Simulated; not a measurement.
# Ga4Se4, a composed functional: a self-consistent calculation at fixed positions

Program: an electronic-structure code (development build), plane waves with its own PAW datasets. The cell is a known structure type with other elements put in, at an estimated volume, with no exact symmetry. It was generated, and needn't be a real material.

## Input

Lengths are in Å, energies in eV and positions fractional. Keys for the starting density, mixing and convergence are left out.

```yaml
crystal:
  lattice:
    - [1.89427675, 3.41567337, -0.04217634]
    - [-1.81786581, 3.3715575, -0.00618684]
    - [-0.15560412, -0.12072334, 16.05072756]
  atoms:
    - { symbol: Ga, position: [0.316517, 0.355512, 0.171046] }
    - { symbol: Ga, position: [0.654525, 0.65157, 0.666009] }
    - { symbol: Ga, position: [0.339075, 0.331685, 0.32892] }
    - { symbol: Ga, position: [0.656553, 0.656583, 0.828591] }
    - { symbol: Se, position: [0.339811, 0.349281, 0.596154] }
    - { symbol: Se, position: [0.650258, 0.677848, 0.098327] }
    - { symbol: Se, position: [0.306796, 0.350928, 0.895909] }
    - { symbol: Se, position: [0.693793, 0.654872, 0.401943] }
kpoints:
  mp_grid: { grid: [6, 6, 2], shift: [0.5, 0.5, 0.5] }
magnetization:
  spin_polarized: false
scf:
  occupations: { method: methfessel_paxton, width: 0.0355 }
  lower_state_search: "off"
hamiltonian:
  pseudopotentials: { kind: paw }
  xc: { exchange: { rpw86: 0.5, slater: 0.5 }, correlation: lyp }
basis:
  ecutwfc: 420
```

## Result

- Free energy: -36671.4370 eV per cell, -4583.9296 eV per atom (its zero depends on the PAW datasets)
- Energy extrapolated to zero smearing: -36671.4370 eV per cell
- Valence electrons: 116
- k-points at the start of the run: 36
- Spin: not polarised

Electrons near each atom are the smooth valence density's integral over a sphere (radii in Å: Ga 1.40, Se 1.40). The spheres may overlap, only waves up to 11 Å⁻¹ are summed, and the values aren't ionic charges.

| Atom | Electrons |
|---|---|
| Ga 1 | 12.08 |
| Ga 2 | 12.09 |
| Ga 3 | 12.06 |
| Ga 4 | 12.11 |
| Se 5 | 15.07 |
| Se 6 | 15.04 |
| Se 7 | 15.08 |
| Se 8 | 15.04 |

Long-wave Fourier components of the smooth valence density, as its integral over the cell times exp(-iG·r), in electrons:

| h k l | d, Å | Re | Im |
|---|---|---|---|
| 0 0 1 | 16.047 | -0.85 | 0.12 |
| 0 0 2 | 8.024 | -6.80 | 0.00 |
| 0 0 3 | 5.349 | -1.99 | 0.60 |
| 0 0 4 | 4.012 | -57.6 | -2.61 |
| 1 1 0 | 3.393 | -39.5 | -0.12 |
| 1 1 -1 | 3.329 | -7.38 | -4.05 |
| 1 1 1 | 3.310 | 6.38 | 1.14 |
| 1 0 0 | 3.288 | -40.6 | -1.38 |
| 1 0 -1 | 3.236 | 5.08 | -1.11 |
| 0 1 0 | 3.225 | -46.0 | 1.13 |
| 0 0 5 | 3.209 | 1.33 | -2.09 |
| 1 0 1 | 3.206 | -4.31 | -3.42 |
| 0 1 1 | 3.168 | -4.07 | -0.23 |
| 0 1 -1 | 3.156 | 6.05 | 2.61 |

This state isn't known to be the ground state.
